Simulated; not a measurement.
# Y4HgP2, r2SCAN: a self-consistent calculation at fixed positions

Program: an electronic-structure code (development build), plane waves with its own PAW datasets. The cell is a known structure type with other elements put in, at an estimated volume. It was generated, and needn't be a real material.

## Input

Lengths are in Å, energies in eV and positions fractional. Keys for the starting density, mixing and convergence are left out.

```yaml
crystal:
  lattice:
    - [5.186969, 0.0, 0.0]
    - [-2.593485, 4.492052, 0.0]
    - [0.0, -2.994698, 8.78546]
  atoms:
    - { symbol: "Y", position: [0.2075, 0.415, 0.6225] }
    - { symbol: "Y", position: [0.7925, 0.585, 0.3775] }
    - { symbol: Hg, position: [0.0, 0.0, 0.0] }
    - { symbol: P, position: [0.0933, 0.1866, 0.2799] }
    - { symbol: P, position: [0.9067, 0.8134, 0.7201] }
    - { symbol: "Y", position: [0.4019, 0.8038, 0.2057] }
    - { symbol: "Y", position: [0.5981, 0.1962, 0.7943] }
kpoints:
  mp_grid: { grid: [4, 4, 2], shift: [0.0, 0.0, 0.0] }
magnetization:
  spin_polarized: false
scf:
  occupations: { method: gaussian, width: 0.0478 }
  lower_state_search: "off"
hamiltonian:
  pseudopotentials: { kind: paw }
  xc: r2scan
basis:
  ecutwfc: 500
```

## Result

- Free energy: -30787.6238 eV per cell, -4398.2320 eV per atom (its zero depends on the PAW datasets)
- Energy extrapolated to zero smearing: -30787.6190 eV per cell
- Valence electrons: 74
- k-points at the start of the run: 14
- Spin: not polarised

Electrons near each atom are the smooth valence density's integral over a sphere (radii in Å: Y 1.40, Hg 1.40, P 1.39). The spheres may overlap, only waves up to 11 Å⁻¹ are summed, and the values aren't ionic charges.

| Atom | Electrons |
|---|---|
| Y 1 | 8.82 |
| Y 2 | 8.82 |
| Hg 3 | 18.71 |
| P 4 | 4.52 |
| P 5 | 4.52 |
| Y 6 | 8.77 |
| Y 7 | 8.77 |

Long-wave Fourier components of the smooth valence density, as its integral over the cell times exp(-iG·r), in electrons:

| h k l | d, Å | Re | Im |
|---|---|---|---|
| 0 0 1 | 8.786 | 8.40 | 0.00 |
| 1 0 0 | 4.428 | 13.0 | 0.00 |
| 1 -1 0 | 4.428 | 13.0 | 0.00 |
| 0 1 -1 | 4.428 | 13.0 | 0.00 |
| 0 0 2 | 4.393 | -1.72 | 0.00 |
| 1 -1 1 | 4.252 | 10.4 | 0.00 |
| 0 1 0 | 4.252 | 10.4 | 0.00 |
| 1 0 -1 | 4.252 | 10.4 | 0.00 |
| 1 0 1 | 3.712 | 7.10 | 0.00 |
| 1 -1 -1 | 3.712 | 7.10 | 0.00 |
| 0 1 -2 | 3.712 | 7.11 | 0.00 |
| 1 0 -2 | 3.419 | 32.5 | 0.00 |
| 1 -1 2 | 3.419 | 32.5 | 0.00 |
| 0 1 1 | 3.419 | 32.5 | 0.00 |

This state isn't known to be the ground state.
